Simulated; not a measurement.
# AgBi3Zn4, PBE: a self-consistent calculation at fixed positions

Program: an electronic-structure code (development build), plane waves with its own PAW datasets. The cell is a crystal's, with a point defect. It was generated, and needn't be a real material.

## Input

Lengths are in Å, energies in eV and positions fractional. Keys for the starting density, mixing and convergence are left out.

```yaml
crystal:
  lattice:
    - [6.686231, 3.911878, -0.047667]
    - [-2.223973, 3.903616, 0.023494]
    - [2.173769, 3.918365, 7.098617]
  atoms:
    - { symbol: Ag, position: [0.498, 0.842683, 0.380071] }
    - { symbol: Bi, position: [0.95662, 0.302916, 0.392836] }
    - { symbol: Bi, position: [0.410728, 0.073381, 0.871112] }
    - { symbol: Bi, position: [0.881665, 0.555207, 0.892242] }
    - { symbol: Zn, position: [0.161676, 0.496508, 0.99646] }
    - { symbol: Zn, position: [0.659863, 0.029793, 0.993852] }
    - { symbol: Zn, position: [0.067127, 0.769205, 0.504711] }
    - { symbol: Zn, position: [0.594192, 0.258556, 0.490345] }
kpoints:
  mp_grid: { grid: [3, 4, 3], shift: [0.5, 0.0, 0.0] }
magnetization:
  spin_polarized: false
scf:
  occupations: { method: fermi_dirac }
  lower_state_search: "off"
hamiltonian:
  pseudopotentials: { kind: paw }
  xc: pbe
basis:
  ecutwfc: 420
```

## Result

- Free energy: -58053.2861 eV per cell, -7256.6608 eV per atom (its zero depends on the PAW datasets)
- Energy extrapolated to zero smearing: -58053.2005 eV per cell
- Valence electrons: 112
- k-points at the start of the run: 19
- Spin: not polarised

Electrons near each atom are the smooth valence density's integral over a sphere (radii in Å: Ag 1.40, Bi 1.40, Zn 1.40). The spheres may overlap, only waves up to 11 Å⁻¹ are summed, and the values aren't ionic charges.

| Atom | Electrons |
|---|---|
| Ag 1 | 17.96 |
| Bi 2 | 12.94 |
| Bi 3 | 12.89 |
| Bi 4 | 12.91 |
| Zn 5 | 11.15 |
| Zn 6 | 11.26 |
| Zn 7 | 11.13 |
| Zn 8 | 11.23 |

Long-wave Fourier components of the smooth valence density, as its integral over the cell times exp(-iG·r), in electrons:

| h k l | d, Å | Re | Im |
|---|---|---|---|
| 0 0 1 | 7.110 | -3.68 | -2.09 |
| 1 0 0 | 6.838 | -5.50 | 6.72 |
| 1 0 1 | 6.767 | 3.64 | 0.69 |
| 0 1 1 | 4.297 | -2.67 | -6.68 |
| 0 1 0 | 4.271 | 4.97 | -0.47 |
| 1 0 -1 | 4.066 | 0.67 | -5.04 |
| 1 0 2 | 4.021 | -0.95 | -4.59 |
| 1 1 1 | 3.906 | -38.9 | 6.63 |
| 2 0 1 | 3.873 | -40.8 | -3.63 |
| 1 -1 0 | 3.866 | -42.6 | 0.94 |
| 0 0 2 | 3.555 | 40.9 | 43.0 |
| 1 1 2 | 3.428 | 23.1 | 2.11 |
| 2 0 0 | 3.419 | 27.6 | -9.18 |
| 1 -1 -1 | 3.419 | -22.6 | 2.69 |

This state isn't known to be the ground state.
